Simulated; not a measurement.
# Mn2O6Y2, PBE +U: a self-consistent calculation at fixed positions

Program: an electronic-structure code (development build), plane waves with its own PAW datasets. The cell is a known structure type with other elements put in, at an estimated volume. It was generated, and needn't be a real material.

## Input

Lengths are in Å, energies in eV and positions fractional. Keys for the starting density, mixing and convergence are left out.

```yaml
crystal:
  lattice:
    - [3.95818877, 0.0, 0.0]
    - [0.0, 3.95818877, 0.0]
    - [0.0, 0.0, 7.91637754]
  atoms:
    - { symbol: Mn, position: [0.0, 0.0, 0.0], spin: 4.0 }
    - { symbol: Mn, position: [0.0, 0.0, 0.5], spin: 4.0 }
    - { symbol: O, position: [0.5, 0.0, 0.0] }
    - { symbol: O, position: [0.5, 0.0, 0.5] }
    - { symbol: O, position: [0.0, 0.5, 0.0] }
    - { symbol: O, position: [0.0, 0.5, 0.5] }
    - { symbol: O, position: [0.0, 0.0, 0.25] }
    - { symbol: O, position: [0.0, 0.0, 0.75] }
    - { symbol: "Y", position: [0.5, 0.5, 0.25] }
    - { symbol: "Y", position: [0.5, 0.5, 0.75] }
kpoints:
  mp_grid: { grid: [5, 5, 3], shift: [0.5, 0.5, 0.0] }
magnetization:
  spin_polarized: true
scf:
  occupations: { method: fermi_dirac }
hamiltonian:
  pseudopotentials: { kind: paw }
  xc: pbe
  hubbard:
    projectors: all-electron-ortho-atomic
    sites: [{ species: Mn, l: d, u_eff: 2.92 }]
basis:
  ecutwfc: 420
```

## Result

- Free energy: -18905.2313 eV per cell, -1890.5231 eV per atom (its zero depends on the PAW datasets)
- Energy extrapolated to zero smearing: -18905.2167 eV per cell
- Valence electrons: 88
- k-points at the start of the run: 12
- Spin: collinear
- Total spin moment of the cell: about 8.0 μB

Electrons near each atom are the smooth valence density's integral over a sphere (radii in Å: Mn 1.40, O 0.95, Y 1.40). The spheres may overlap, only waves up to 11 Å⁻¹ are summed, and the values aren't ionic charges. The spin moments are the program's own, from other spheres that don't overlap.

| Atom | Electrons | Spin moment, μB |
|---|---|---|
| Mn 1 | 15.17 | 3.45 |
| Mn 2 | 15.17 | 3.45 |
| O 3 | 5.67 | -0.01 |
| O 4 | 5.67 | -0.01 |
| O 5 | 5.67 | -0.01 |
| O 6 | 5.67 | -0.01 |
| O 7 | 5.67 | -0.01 |
| O 8 | 5.67 | -0.01 |
| Y 9 | 8.50 | 0.02 |
| Y 10 | 8.50 | 0.02 |

Long-wave Fourier components of the smooth valence density, as the integral over the cell of the density times exp(-iG·r), in electrons:

| h k l | d, Å | Re | Im |
|---|---|---|---|
| 0 0 2 | 3.958 | 20.5 | 0.00 |
| 0 1 0 | 3.958 | 20.5 | 0.00 |
| 1 0 0 | 3.958 | 20.5 | 0.00 |
| 0 1 2 | 2.799 | 20.5 | 0.00 |
| 0 1 -2 | 2.799 | 20.5 | 0.00 |
| 1 0 2 | 2.799 | 20.5 | 0.00 |
| 1 0 -2 | 2.799 | 20.5 | 0.00 |
| 1 1 0 | 2.799 | 20.5 | 0.00 |
| 1 -1 0 | 2.799 | 20.5 | 0.00 |
| 1 1 2 | 2.285 | -11.7 | 0.00 |
| 1 1 -2 | 2.285 | -11.7 | 0.00 |
| 1 -1 2 | 2.285 | -11.7 | 0.00 |
| 1 -1 -2 | 2.285 | -11.7 | 0.00 |
| 0 0 4 | 1.979 | 38.1 | 0.00 |

This state isn't known to be the ground state.
